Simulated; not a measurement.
# C2I3H, PBE: a self-consistent calculation at fixed positions

Program: an electronic-structure code (development build), plane waves with its own PAW datasets. The system is an isolated atom, molecule or cluster in a periodic box.

## Input

Lengths are in Å, energies in eV and positions fractional. Keys for the starting density, mixing and convergence are left out.

```yaml
crystal:
  lattice:
    - [14.703375, 0.0, 0.0]
    - [0.0, 15.441336, 0.0]
    - [0.0, 0.0, 13.794526]
  atoms:
    - { symbol: C, position: [0.549171465, 0.530587303, 0.510771265] }
    - { symbol: C, position: [0.514753445, 0.456067455, 0.492342496] }
    - { symbol: I, position: [0.486389766, 0.634089969, 0.590407115] }
    - { symbol: H, position: [0.615724976, 0.543955336, 0.474928831] }
    - { symbol: I, position: [0.581852618, 0.365910031, 0.409592885] }
    - { symbol: I, position: [0.384275024, 0.42425642, 0.55223064] }
kpoints:
  mp_grid: { grid: [1, 1, 1], shift: [0.0, 0.0, 0.0] }
magnetization:
  spin_polarized: true
scf:
  occupations: { method: fermi_dirac, width: 0.0863 }
hamiltonian:
  pseudopotentials: { kind: paw }
  xc: pbe
total_charge: 1
basis:
  ecutwfc: 420
```

## Result

- Free energy: -23047.2719 eV per cell, -3841.2120 eV per atom (its zero depends on the PAW datasets)
- Energy extrapolated to zero smearing: -23047.1946 eV per cell
- Valence electrons: 59
- k-points at the start of the run: 1
- Spin: collinear
- Total spin moment of the cell: about 0.8 μB

Electrons near each atom are the smooth valence density's integral over a sphere (radii in Å: C 1.06, I 1.40, H 0.66). The spheres may overlap, only waves up to 11 Å⁻¹ are summed, and the values aren't ionic charges. The spin moments are the program's own, from other spheres that don't overlap.

| Atom | Electrons | Spin moment, μB |
|---|---|---|
| C 1 | 4.41 | 0.02 |
| C 2 | 4.30 | 0.01 |
| I 3 | 14.98 | 0.07 |
| H 4 | 0.82 | 0.00 |
| I 5 | 15.07 | 0.04 |
| I 6 | 15.01 | 0.06 |

Long-wave Fourier components of the smooth valence density, as its integral over the cell times exp(-iG·r), in electrons:

| h k l | d, Å | Re | Im |
|---|---|---|---|
| 0 1 0 | 15.441 | -44.8 | -7.57 |
| 1 0 0 | 14.703 | -50.9 | -2.10 |
| 0 0 1 | 13.794 | -51.4 | 5.17 |
| 1 1 0 | 10.648 | 40.0 | 7.25 |
| 1 -1 0 | 10.648 | 36.6 | -1.09 |
| 0 1 1 | 10.287 | 29.0 | 2.48 |
| 0 1 -1 | 10.287 | 49.8 | 11.5 |
| 1 0 1 | 10.060 | 52.5 | -2.37 |
| 1 0 -1 | 10.060 | 36.0 | 7.34 |
| 1 1 1 | 8.429 | -30.8 | -7.16 |
| 1 1 -1 | 8.429 | -38.3 | -7.17 |
| 1 -1 1 | 8.429 | -48.8 | 8.83 |
| 1 -1 -1 | 8.429 | -16.7 | -7.19 |
| 0 2 0 | 7.721 | 12.8 | 12.5 |

This state isn't known to be the ground state.
